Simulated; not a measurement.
# F8V4, PBE +U: a self-consistent calculation at fixed positions

Program: an electronic-structure code (development build), plane waves with its own PAW datasets. The cell matches entry 1536149 of the Crystallography Open Database, at 0.988 times its volume per atom.

## Input

Lengths are in Å, energies in eV and positions fractional. Keys for the starting density, mixing and convergence are left out.

```yaml
crystal:
  lattice:
    - [4.78393783, 4.78393783, 0.0]
    - [0.0, 4.78393783, 3.22216091]
    - [4.78393783, 0.0, 3.22216091]
  atoms:
    - { symbol: F, position: [0.305, 0.0, 0.0], spin: 0.0 }
    - { symbol: F, position: [0.805, 0.5, 0.5], spin: 0.0 }
    - { symbol: F, position: [0.25, 0.555, 0.945], spin: 0.0 }
    - { symbol: F, position: [0.75, 0.055, 0.445], spin: 0.0 }
    - { symbol: F, position: [0.195, 0.5, 0.5], spin: 0.0 }
    - { symbol: F, position: [0.695, 0.0, 0.0], spin: 0.0 }
    - { symbol: F, position: [0.25, 0.945, 0.555], spin: 0.0 }
    - { symbol: F, position: [0.75, 0.445, 0.055], spin: 0.0 }
    - { symbol: V, position: [0.0, 0.0, 0.0], spin: 2.0 }
    - { symbol: V, position: [0.5, 0.5, 0.5], spin: -2.0 }
    - { symbol: V, position: [0.25, 0.25, 0.25], spin: 2.0 }
    - { symbol: V, position: [0.75, 0.75, 0.75], spin: -2.0 }
kpoints:
  mp_grid: { grid: [4, 4, 4], shift: [0.0, 0.5, 0.5] }
magnetization:
  spin_polarized: true
scf:
  occupations: { method: fermi_dirac }
hamiltonian:
  pseudopotentials: { kind: paw }
  xc: pbe
  hubbard:
    projectors: all-electron-ortho-atomic
    sites: [{ species: V, l: d, u_eff: 6.94 }]
basis:
  ecutwfc: 420
```

## Result

- Free energy: -18117.1869 eV per cell, -1509.7656 eV per atom (its zero depends on the PAW datasets)
- Energy extrapolated to zero smearing: -18117.1869 eV per cell
- Valence electrons: 108
- k-points at the start of the run: 11
- Spin: collinear
- Total spin moment of the cell: about 0.0 μB

Electrons near each atom are the smooth valence density's integral over a sphere (radii in Å: F 0.96, V 1.40). The spheres may overlap, only waves up to 11 Å⁻¹ are summed, and the values aren't ionic charges. The spin moments are the program's own, from other spheres that don't overlap.

| Atom | Electrons | Spin moment, μB |
|---|---|---|
| F 1 | 6.79 | 0.01 |
| F 2 | 6.79 | -0.01 |
| F 3 | 6.79 | 0.01 |
| F 4 | 6.79 | -0.01 |
| F 5 | 6.79 | -0.01 |
| F 6 | 6.79 | 0.01 |
| F 7 | 6.79 | 0.01 |
| F 8 | 6.79 | -0.01 |
| V 9 | 12.23 | 2.27 |
| V 10 | 12.23 | -2.27 |
| V 11 | 12.23 | 2.27 |
| V 12 | 12.23 | -2.27 |

Long-wave Fourier components of the smooth valence density, as its integral over the cell times exp(-iG·r), in electrons:

| h k l | d, Å | Re | Im |
|---|---|---|---|
| 0 1 -1 | 3.383 | 41.1 | 0.00 |
| 2 1 1 | 3.383 | 41.1 | 0.00 |
| 1 0 -1 | 2.672 | 16.9 | 0.00 |
| 1 1 2 | 2.672 | 16.9 | 0.00 |
| 1 2 1 | 2.672 | 16.9 | 0.00 |
| 1 -1 0 | 2.672 | 16.9 | 0.00 |
| 2 0 2 | 2.392 | -1.03 | 0.00 |
| 2 2 0 | 2.392 | -1.03 | 0.00 |
| 0 0 2 | 2.333 | 32.9 | 0.00 |
| 0 2 0 | 2.333 | 32.9 | 0.00 |
| 2 0 0 | 2.333 | -32.9 | 0.00 |
| 2 2 2 | 2.333 | -32.9 | 0.00 |
| 1 2 -1 | 2.139 | -20.6 | 0.00 |
| 1 -1 2 | 2.139 | -20.6 | 0.00 |

This state isn't known to be the ground state.
